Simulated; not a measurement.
# Ho, PBE +U: a self-consistent calculation at fixed positions

Program: an electronic-structure code (development build), plane waves with its own PAW datasets. The cell is a known structure type with other elements put in, at an estimated volume. It was generated, and needn't be a real material.

## Input

Lengths are in Å, energies in eV and positions fractional. Keys for the starting density, mixing and convergence are left out.

```yaml
crystal:
  lattice:
    - [0.0, 2.852035, 2.852035]
    - [2.852035, 0.0, 2.852035]
    - [2.852035, 2.852035, 0.0]
  atoms:
    - { symbol: Ho, position: [0.0, 0.0, 0.0] }
kpoints:
  mp_grid: { grid: [6, 6, 6], shift: [0.0, 0.0, 0.0] }
magnetization:
  spin_polarized: false
scf:
  occupations: { method: cold, width: 0.1427 }
hamiltonian:
  pseudopotentials: { kind: paw }
  xc: pbe
  hubbard:
    projectors: all-electron-ortho-atomic
    sites: [{ species: Ho, l: f, u: 7.18, j: 0.83 }]
basis:
  ecutwfc: 420
```

## Result

- Free energy: -11313.8955 eV per cell, -11313.8955 eV per atom (its zero depends on the PAW datasets)
- Energy extrapolated to zero smearing: -11313.8814 eV per cell
- Valence electrons: 21
- k-points at the start of the run: 112 (the crystal's symmetry wasn't imposed)
- Spin: not polarised

Electrons near each atom are the smooth valence density's integral over a sphere (radii in Å: Ho 1.40). The spheres may overlap, only waves up to 11 Å⁻¹ are summed, and the values aren't ionic charges.

| Atom | Electrons |
|---|---|
| Ho 1 | 18.76 |

Eigenvalues of the Hubbard occupation matrices (for one spin):

- Ho 1 4f: 0.00 0.34 1.00 1.00 1.00 1.00 1.00

Long-wave Fourier components of the smooth valence density, as its integral over the cell times exp(-iG·r), in electrons:

| h k l | d, Å | Re | Im |
|---|---|---|---|
| 0 0 1 | 3.293 | 14.3 | 0.00 |
| 0 1 0 | 3.293 | 14.3 | 0.00 |
| 1 0 0 | 3.293 | 14.3 | 0.00 |
| 1 1 1 | 3.293 | 14.3 | 0.00 |
| 0 1 1 | 2.852 | 13.1 | 0.00 |
| 1 0 1 | 2.852 | 13.1 | 0.00 |
| 1 1 0 | 2.852 | 13.1 | 0.00 |
| 0 1 -1 | 2.017 | 9.59 | 0.00 |
| 1 0 -1 | 2.017 | 9.59 | 0.00 |
| 1 1 2 | 2.017 | 9.62 | 0.00 |
| 1 2 1 | 2.017 | 9.62 | 0.00 |
| 1 -1 0 | 2.017 | 9.59 | 0.00 |
| 2 1 1 | 2.017 | 9.62 | 0.00 |
| 1 1 -1 | 1.720 | 7.70 | 0.00 |

This state isn't known to be the ground state.
